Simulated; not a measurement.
# GaTiFe2LiSiCu2, PBE: a self-consistent calculation at fixed positions

Program: an electronic-structure code (development build), plane waves with its own PAW datasets. The cell is a stack of two films. It was generated, and needn't be a real material.

## Input

Lengths are in Å, energies in eV and positions fractional. Keys for the starting density, mixing and convergence are left out.

```yaml
crystal:
  lattice:
    - [4.011004, 0.02142, -0.017413]
    - [-2.024053, -3.425237, 0.008948]
    - [-0.031324, -0.000501, 7.247365]
  atoms:
    - { symbol: Ga, position: [0.384765, 0.395757, 0.411619] }
    - { symbol: Ti, position: [0.051801, 0.763968, 0.174143] }
    - { symbol: Fe, position: [0.383944, 0.404406, 0.051259] }
    - { symbol: Fe, position: [0.700784, 0.122438, 0.279739] }
    - { symbol: Li, position: [0.511998, 0.513145, 0.759975] }
    - { symbol: Si, position: [0.89133, 0.227, 0.53113] }
    - { symbol: Cu, position: [0.194499, 0.859316, 0.659538] }
    - { symbol: Cu, position: [0.867485, 0.208188, 0.881549] }
kpoints:
  mp_grid: { grid: [5, 5, 3], shift: [0.0, 0.0, 0.0] }
magnetization:
  spin_polarized: false
scf:
  occupations: { method: fermi_dirac }
  lower_state_search: "off"
hamiltonian:
  pseudopotentials: { kind: paw }
  xc: pbe
basis:
  ecutwfc: 420
```

## Result

- Free energy: -29330.2924 eV per cell, -3666.2866 eV per atom (its zero depends on the PAW datasets)
- Energy extrapolated to zero smearing: -29330.1815 eV per cell
- Valence electrons: 102
- k-points at the start of the run: 38
- Spin: not polarised

Electrons near each atom are the smooth valence density's integral over a sphere (radii in Å: Ga 1.40, Ti 1.40, Fe 1.40, Li 1.40, Si 1.40, Cu 1.40). The spheres may overlap, only waves up to 11 Å⁻¹ are summed, and the values aren't ionic charges.

| Atom | Electrons |
|---|---|
| Ga 1 | 12.89 |
| Ti 2 | 11.32 |
| Fe 3 | 16.03 |
| Fe 4 | 16.63 |
| Li 5 | 3.59 |
| Si 6 | 4.69 |
| Cu 7 | 18.67 |
| Cu 8 | 18.71 |

Long-wave Fourier components of the smooth valence density, as its integral over the cell times exp(-iG·r), in electrons:

| h k l | d, Å | Re | Im |
|---|---|---|---|
| 0 0 1 | 7.247 | 6.76 | -4.79 |
| 0 0 2 | 3.624 | -7.99 | 0.26 |
| 1 -1 0 | 3.475 | -5.79 | 1.33 |
| 1 0 0 | 3.442 | 2.20 | -7.47 |
| 0 1 0 | 3.414 | 3.60 | -17.8 |
| 1 -1 -1 | 3.143 | 1.42 | 18.2 |
| 1 -1 1 | 3.124 | 5.10 | 4.69 |
| 1 0 -1 | 3.118 | -2.14 | -3.51 |
| 1 0 1 | 3.100 | 12.3 | 22.3 |
| 0 1 1 | 3.089 | -13.1 | -5.29 |
| 0 1 -1 | 3.089 | -0.26 | -18.6 |
| 1 -1 -2 | 2.518 | 49.1 | 8.24 |
| 1 0 -2 | 2.505 | 17.1 | -7.10 |
| 1 -1 2 | 2.499 | -6.54 | 4.85 |

This state isn't known to be the ground state.
